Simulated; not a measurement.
# Tl3GeS3I, r2SCAN: a self-consistent calculation at fixed positions

Program: an electronic-structure code (development build), plane waves with its own PAW datasets. The cell is a crystal's, with a point defect. It was generated, and needn't be a real material.

## Input

Lengths are in Å, energies in eV and positions fractional. Keys for the starting density, mixing and convergence are left out.

```yaml
crystal:
  lattice:
    - [-3.992187, 4.000852, 3.40893]
    - [3.986754, -4.03285, 3.440338]
    - [3.999378, 4.040041, -3.446761]
  atoms:
    - { symbol: Tl, position: [0.480171, 0.992621, 0.507956] }
    - { symbol: Tl, position: [0.003095, 0.496667, 0.49774] }
    - { symbol: Tl, position: [0.476685, 0.492597, 0.99341] }
    - { symbol: Ge, position: [0.98086, 0.982955, 0.979693] }
    - { symbol: S, position: [0.412598, 0.411202, 0.351627] }
    - { symbol: S, position: [0.606712, 0.958901, 0.007259] }
    - { symbol: I, position: [0.043627, 0.050504, 0.641011] }
    - { symbol: S, position: [0.955984, 0.596978, 0.009829] }
kpoints:
  mp_grid: { grid: [4, 4, 3], shift: [0.0, 0.0, 0.0] }
magnetization:
  spin_polarized: false
scf:
  occupations: { method: tetrahedron }
  lower_state_search: "off"
hamiltonian:
  pseudopotentials: { kind: paw }
  xc: r2scan
basis:
  ecutwfc: 500
```

## Result

- Free energy: -48924.6716 eV per cell, -6115.5839 eV per atom (its zero depends on the PAW datasets)
- Valence electrons: 88
- k-points at the start of the run: 26
- Spin: not polarised

Electrons near each atom are the smooth valence density's integral over a sphere (radii in Å: Tl 1.40, Ge 1.40, S 1.32, I 1.40). The spheres may overlap, only waves up to 11 Å⁻¹ are summed, and the values aren't ionic charges.

| Atom | Electrons |
|---|---|
| Tl 1 | 11.16 |
| Tl 2 | 11.16 |
| Tl 3 | 11.30 |
| Ge 4 | 12.75 |
| S 5 | 5.13 |
| S 6 | 5.17 |
| I 7 | 15.22 |
| S 8 | 5.13 |

Long-wave Fourier components of the smooth valence density, as its integral over the cell times exp(-iG·r), in electrons:

| h k l | d, Å | Re | Im |
|---|---|---|---|
| 0 0 1 | 5.671 | -0.70 | 9.01 |
| 1 -1 0 | 5.661 | 14.8 | 1.50 |
| 0 1 -1 | 5.238 | -5.12 | -6.59 |
| 1 0 -1 | 5.203 | -4.75 | -4.51 |
| 0 1 0 | 5.195 | 11.6 | -1.89 |
| 1 0 0 | 5.190 | 12.1 | -3.56 |
| 1 -1 1 | 4.020 | 22.0 | 9.27 |
| 1 -1 -1 | 3.993 | 22.9 | -7.00 |
| 1 1 -1 | 3.425 | 13.5 | 2.02 |
| 0 1 -2 | 3.194 | 2.97 | 15.7 |
| 1 -2 1 | 3.189 | -4.52 | 11.9 |
| 1 0 -2 | 3.179 | 2.91 | 12.3 |
| 1 -2 0 | 3.172 | 9.14 | 8.89 |
| 1 0 1 | 3.170 | -0.98 | 16.7 |

This state isn't known to be the ground state.
